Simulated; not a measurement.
# N4W4, a composed functional: a self-consistent calculation at fixed positions

Program: an electronic-structure code (development build), plane waves with its own PAW datasets. The cell matches entry 1541850 of the Crystallography Open Database, at 1.019 times its volume per atom.

## Input

Lengths are in Å, energies in eV and positions fractional. Keys for the starting density, mixing and convergence are left out.

```yaml
crystal:
  lattice:
    - [4.15569937, 0.0, 0.0]
    - [0.0, 4.15569937, 0.0]
    - [0.0, 0.0, 4.15569937]
  atoms:
    - { symbol: "N", position: [0.5, 0.0, 0.0] }
    - { symbol: "N", position: [0.0, 0.0, 0.5] }
    - { symbol: "N", position: [0.0, 0.5, 0.0] }
    - { symbol: "N", position: [0.5, 0.5, 0.5] }
    - { symbol: W, position: [0.0, 0.0, 0.0] }
    - { symbol: W, position: [0.0, 0.5, 0.5] }
    - { symbol: W, position: [0.5, 0.5, 0.0] }
    - { symbol: W, position: [0.5, 0.0, 0.5] }
kpoints:
  mp_grid: { grid: [4, 4, 4], shift: [0.0, 0.0, 0.0] }
magnetization:
  spin_polarized: false
scf:
  occupations: { method: fermi_dirac, width: 0.0464 }
  lower_state_search: "off"
hamiltonian:
  pseudopotentials: { kind: paw }
  xc: { exchange: { b88: 0.8, rpbe: 0.2 }, correlation: lyp }
basis:
  ecutwfc: 420
```

## Result

- Free energy: -43151.7910 eV per cell, -5393.9739 eV per atom (its zero depends on the PAW datasets)
- Energy extrapolated to zero smearing: -43151.7640 eV per cell
- Valence electrons: 76
- k-points at the start of the run: 10
- Spin: not polarised

Electrons near each atom are the smooth valence density's integral over a sphere (radii in Å: N 1.02, W 1.40). The spheres may overlap, only waves up to 11 Å⁻¹ are summed, and the values aren't ionic charges.

| Atom | Electrons |
|---|---|
| N 1 | 5.45 |
| N 2 | 5.45 |
| N 3 | 5.45 |
| N 4 | 5.45 |
| W 5 | 13.43 |
| W 6 | 13.43 |
| W 7 | 13.43 |
| W 8 | 13.43 |

Long-wave Fourier components of the smooth valence density, as its integral over the cell times exp(-iG·r), in electrons:

| h k l | d, Å | Re | Im |
|---|---|---|---|
| 1 1 1 | 2.399 | 10.9 | 0.00 |
| 1 1 -1 | 2.399 | 10.9 | 0.00 |
| 1 -1 1 | 2.399 | 10.9 | 0.00 |
| 1 -1 -1 | 2.399 | 10.9 | 0.00 |
| 0 0 2 | 2.078 | 26.2 | 0.00 |
| 0 2 0 | 2.078 | 26.2 | 0.00 |
| 2 0 0 | 2.078 | 26.2 | 0.00 |
| 0 2 2 | 1.469 | 10.9 | 0.00 |
| 0 2 -2 | 1.469 | 10.9 | 0.00 |
| 2 0 2 | 1.469 | 10.9 | 0.00 |
| 2 0 -2 | 1.469 | 10.9 | 0.00 |
| 2 2 0 | 1.469 | 10.9 | 0.00 |
| 2 -2 0 | 1.469 | 10.9 | 0.00 |

This state isn't known to be the ground state.
